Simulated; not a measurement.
# Sn4O12Ba4, r2SCAN +U: a self-consistent calculation at fixed positions

Program: an electronic-structure code (development build), plane waves with its own PAW datasets. The cell is a crystal's, with a point defect. It was generated, and needn't be a real material.

## Input

Lengths are in Å, energies in eV and positions fractional. Keys for the starting density, mixing and convergence are left out.

```yaml
crystal:
  lattice:
    - [4.11178346, 4.11178346, 0.0]
    - [-4.11178346, 4.11178346, 0.0]
    - [0.0, 0.0, 8.22356692]
  atoms:
    - { symbol: Sn, position: [0.0, 0.0, 0.0] }
    - { symbol: Sn, position: [0.0, 0.0, 0.5] }
    - { symbol: Sn, position: [0.5, 0.5, 0.013420433] }
    - { symbol: Sn, position: [0.5, 0.5, 0.486579567] }
    - { symbol: O, position: [0.25, 0.75, 0.0] }
    - { symbol: O, position: [0.25, 0.75, 0.5] }
    - { symbol: O, position: [0.75, 0.25, 0.0] }
    - { symbol: O, position: [0.75, 0.25, 0.5] }
    - { symbol: O, position: [0.25, 0.25, 0.0] }
    - { symbol: O, position: [0.25, 0.25, 0.5] }
    - { symbol: O, position: [0.75, 0.75, 0.0] }
    - { symbol: O, position: [0.75, 0.75, 0.5] }
    - { symbol: O, position: [0.0, 0.0, 0.25] }
    - { symbol: O, position: [0.0, 0.0, 0.75] }
    - { symbol: O, position: [0.5, 0.5, 0.25] }
    - { symbol: O, position: [0.5, 0.5, 0.75], spin: 1.0 }
    - { symbol: Ba, position: [0.5, 0.0, 0.25] }
    - { symbol: Ba, position: [0.5, 0.0, 0.75] }
    - { symbol: Ba, position: [0.0, 0.5, 0.25] }
    - { symbol: Ba, position: [0.0, 0.5, 0.75] }
kpoints:
  mp_grid: { grid: [3, 3, 3], shift: [0.5, 0.5, 0.5] }
magnetization:
  spin_polarized: true
scf:
  occupations: { method: fermi_dirac }
hamiltonian:
  pseudopotentials: { kind: paw }
  xc: r2scan
  hubbard:
    projectors: all-electron-ortho-atomic
    sites: [{ species: O, l: p, u_eff: 7.47 }]
basis:
  ecutwfc: 500
total_charge: 1
```

## Result

- Free energy: -54837.0565 eV per cell, -2741.8528 eV per atom (its zero depends on the PAW datasets)
- Energy extrapolated to zero smearing: -54837.0565 eV per cell
- Valence electrons: 167
- k-points at the start of the run: 14 (the crystal's symmetry wasn't imposed)
- Spin: collinear
- Total spin moment of the cell: about 1.0 μB

Electrons near each atom are the smooth valence density's integral over a sphere (radii in Å: Sn 1.40, O 0.95, Ba 1.40). The spheres may overlap, only waves up to 11 Å⁻¹ are summed, and the values aren't ionic charges. The spin moments are the program's own, from other spheres that don't overlap.

| Atom | Electrons | Spin moment, μB |
|---|---|---|
| Sn 1 | 12.57 | 0.00 |
| Sn 2 | 12.57 | 0.00 |
| Sn 3 | 12.63 | 0.00 |
| Sn 4 | 12.63 | 0.00 |
| O 5 | 5.85 | 0.01 |
| O 6 | 5.85 | 0.01 |
| O 7 | 5.85 | 0.01 |
| O 8 | 5.85 | 0.01 |
| O 9 | 5.85 | 0.00 |
| O 10 | 5.85 | 0.00 |
| O 11 | 5.85 | 0.00 |
| O 12 | 5.85 | 0.00 |
| O 13 | 5.85 | 0.00 |
| O 14 | 5.85 | 0.00 |
| O 15 | 5.94 | 0.00 |
| O 16 | 5.54 | 0.85 |
| Ba 17 | 7.34 | 0.00 |
| Ba 18 | 7.33 | 0.01 |
| Ba 19 | 7.34 | 0.00 |
| Ba 20 | 7.33 | 0.01 |

Long-wave Fourier components of the smooth valence density, as its integral over the cell times exp(-iG·r), in electrons:

| h k l | d, Å | Re | Im |
|---|---|---|---|
| 0 0 1 | 8.224 | 0.00 | -2.33 |
| 0 1 0 | 5.815 | 0.34 | 0.00 |
| 1 0 0 | 5.815 | 0.34 | 0.00 |
| 0 1 1 | 4.748 | 0.00 | 2.08 |
| 0 1 -1 | 4.748 | 0.00 | -2.08 |
| 1 0 1 | 4.748 | 0.00 | 2.08 |
| 1 0 -1 | 4.748 | 0.00 | -2.08 |
| 0 0 2 | 4.112 | 39.4 | 0.00 |
| 1 1 0 | 4.112 | 38.9 | 0.00 |
| 1 -1 0 | 4.112 | 39.0 | 0.00 |
| 1 1 1 | 3.678 | 0.00 | -1.89 |
| 1 1 -1 | 3.678 | 0.00 | 1.89 |
| 1 -1 1 | 3.678 | 0.00 | -1.74 |
| 1 -1 -1 | 3.678 | 0.00 | 1.74 |

This state isn't known to be the ground state.
